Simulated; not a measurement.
# Br10Os4Cu2, r2SCAN: a self-consistent calculation at fixed positions

Program: an electronic-structure code (development build), plane waves with its own PAW datasets. The cell is a known structure type with other elements put in, then strained and with its atoms displaced. It was generated, and needn't be a real material.

## Input

Lengths are in Å, energies in eV and positions fractional. Keys for the starting density, mixing and convergence are left out.

```yaml
crystal:
  lattice:
    - [0.020477, 6.469611, -0.2305]
    - [7.844768, -3.210567, 0.253942]
    - [0.647139, 0.261857, -7.66489]
  atoms:
    - { symbol: Br, position: [0.5116, 0.163903, 0.55591] }
    - { symbol: Br, position: [0.279448, 0.818412, 0.929199] }
    - { symbol: Br, position: [0.507982, 0.825449, 0.43839] }
    - { symbol: Br, position: [0.710398, 0.193483, 0.08266] }
    - { symbol: Os, position: [0.308206, 0.198652, 0.951872] }
    - { symbol: Os, position: [0.167875, 0.804754, 0.575379] }
    - { symbol: Os, position: [0.646991, 0.773822, 0.046243] }
    - { symbol: Os, position: [0.876165, 0.206551, 0.431624] }
    - { symbol: Cu, position: [0.453333, 0.486908, 0.498739] }
    - { symbol: Cu, position: [0.023369, 0.514216, 0.005461] }
    - { symbol: Br, position: [0.144614, 0.460997, 0.660352] }
    - { symbol: Br, position: [0.696073, 0.573567, 0.807833] }
    - { symbol: Br, position: [0.908648, 0.583379, 0.310734] }
    - { symbol: Br, position: [0.29952, 0.417771, 0.197403] }
    - { symbol: Br, position: [0.114467, 0.992175, 0.281279] }
    - { symbol: Br, position: [0.923703, 0.007648, 0.746224] }
kpoints:
  mp_grid: { grid: [3, 3, 3], shift: [0.5, 0.0, 0.0] }
magnetization:
  spin_polarized: false
scf:
  occupations: { method: fermi_dirac }
  lower_state_search: "off"
hamiltonian:
  pseudopotentials: { kind: paw }
  xc: r2scan
basis:
  ecutwfc: 500
```

## Result

- Free energy: -86766.1415 eV per cell, -5422.8838 eV per atom (its zero depends on the PAW datasets)
- Energy extrapolated to zero smearing: -86765.8706 eV per cell
- Valence electrons: 172
- k-points at the start of the run: 14
- Spin: not polarised

Electrons near each atom are the smooth valence density's integral over a sphere (radii in Å: Br 1.40, Os 1.40, Cu 1.40). The spheres may overlap, only waves up to 11 Å⁻¹ are summed, and the values aren't ionic charges.

| Atom | Electrons |
|---|---|
| Br 1 | 6.16 |
| Br 2 | 6.05 |
| Br 3 | 6.22 |
| Br 4 | 5.99 |
| Os 5 | 14.22 |
| Os 6 | 14.46 |
| Os 7 | 14.24 |
| Os 8 | 14.38 |
| Cu 9 | 18.36 |
| Cu 10 | 18.18 |
| Br 11 | 6.15 |
| Br 12 | 6.04 |
| Br 13 | 6.04 |
| Br 14 | 6.07 |
| Br 15 | 6.00 |
| Br 16 | 5.96 |

Long-wave Fourier components of the smooth valence density, as its integral over the cell times exp(-iG·r), in electrons:

| h k l | d, Å | Re | Im |
|---|---|---|---|
| 0 1 0 | 7.839 | -19.7 | 1.68 |
| 0 0 1 | 7.661 | -1.62 | -1.13 |
| 1 0 0 | 5.973 | 4.02 | -13.6 |
| 1 -1 0 | 5.969 | -0.16 | 6.07 |
| 0 1 1 | 5.670 | -7.85 | 5.51 |
| 0 1 -1 | 5.306 | 2.86 | 1.61 |
| 1 0 1 | 4.930 | 20.7 | 2.71 |
| 1 -1 1 | 4.800 | 6.90 | -3.50 |
| 1 -1 -1 | 4.622 | -13.6 | -5.18 |
| 1 0 -1 | 4.519 | -0.41 | 4.33 |
| 1 1 0 | 4.064 | 0.27 | 2.57 |
| 1 -2 0 | 4.061 | -4.01 | -2.17 |
| 0 2 0 | 3.919 | 2.00 | -3.74 |
| 0 0 2 | 3.830 | 55.9 | -0.61 |

This state isn't known to be the ground state.
